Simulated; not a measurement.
# Bi4Br4S4, BLYP: a self-consistent calculation at fixed positions

Program: an electronic-structure code (development build), plane waves with its own PAW datasets. The cell is a known structure type with other elements put in, at an estimated volume, with no exact symmetry. It was generated, and needn't be a real material.

## Input

Lengths are in Å, energies in eV and positions fractional. Keys for the starting density, mixing and convergence are left out.

```yaml
crystal:
  lattice:
    - [8.44775461, -0.01345619, -0.08078734]
    - [-0.00652972, 4.01039432, 0.02178984]
    - [-0.09822704, 0.05459212, 10.35130317]
  atoms:
    - { symbol: Bi, position: [0.864231, 0.27845, 0.371107] }
    - { symbol: Bi, position: [0.62214, 0.74965, 0.8687] }
    - { symbol: Bi, position: [0.371355, 0.218558, 0.127723] }
    - { symbol: Bi, position: [0.124389, 0.739136, 0.63228] }
    - { symbol: Br, position: [0.00107, 0.766275, 0.178378] }
    - { symbol: Br, position: [0.484512, 0.267733, 0.663422] }
    - { symbol: Br, position: [0.497167, 0.724471, 0.331791] }
    - { symbol: Br, position: [0.981717, 0.193319, 0.833662] }
    - { symbol: S, position: [0.168614, 0.256102, 0.454315] }
    - { symbol: S, position: [0.351957, 0.773513, 0.940745] }
    - { symbol: S, position: [0.669934, 0.249635, 0.043008] }
    - { symbol: S, position: [0.821416, 0.768731, 0.555192] }
kpoints:
  mp_grid: { grid: [2, 5, 2], shift: [0.0, 0.5, 0.0] }
magnetization:
  spin_polarized: false
scf:
  occupations: { method: methfessel_paxton, width: 0.0169 }
  lower_state_search: "off"
hamiltonian:
  pseudopotentials: { kind: paw }
  xc: blyp
basis:
  ecutwfc: 420
```

## Result

- Free energy: -64512.5538 eV per cell, -5376.0461 eV per atom (its zero depends on the PAW datasets)
- Energy extrapolated to zero smearing: -64512.5538 eV per cell
- Valence electrons: 112
- k-points at the start of the run: 12
- Spin: not polarised

Electrons near each atom are the smooth valence density's integral over a sphere (radii in Å: Bi 1.40, Br 1.40, S 1.32). The spheres may overlap, only waves up to 11 Å⁻¹ are summed, and the values aren't ionic charges.

| Atom | Electrons |
|---|---|
| Bi 1 | 12.60 |
| Bi 2 | 12.72 |
| Bi 3 | 12.60 |
| Bi 4 | 12.61 |
| Br 5 | 6.03 |
| Br 6 | 6.03 |
| Br 7 | 6.02 |
| Br 8 | 6.03 |
| S 9 | 5.23 |
| S 10 | 5.37 |
| S 11 | 5.26 |
| S 12 | 5.22 |

Long-wave Fourier components of the smooth valence density, as its integral over the cell times exp(-iG·r), in electrons:

| h k l | d, Å | Re | Im |
|---|---|---|---|
| 0 0 1 | 10.349 | -0.36 | 0.99 |
| 1 0 0 | 8.447 | -1.40 | 0.81 |
| 1 0 -1 | 6.606 | -22.4 | 0.51 |
| 1 0 1 | 6.484 | -22.1 | -0.18 |
| 0 0 2 | 5.175 | 0.73 | 0.62 |
| 1 0 -2 | 4.450 | 21.5 | 1.48 |
| 1 0 2 | 4.376 | -23.8 | -0.50 |
| 2 0 0 | 4.223 | 8.73 | 2.06 |
| 0 1 0 | 4.010 | 1.12 | 0.49 |
| 2 0 -1 | 3.937 | -21.6 | -0.52 |
| 2 0 1 | 3.885 | 24.6 | 1.73 |
| 0 1 1 | 3.753 | -13.7 | 0.74 |
| 0 1 -1 | 3.726 | 22.7 | -0.83 |
| 1 -1 0 | 3.627 | -0.38 | -1.69 |

This state isn't known to be the ground state.
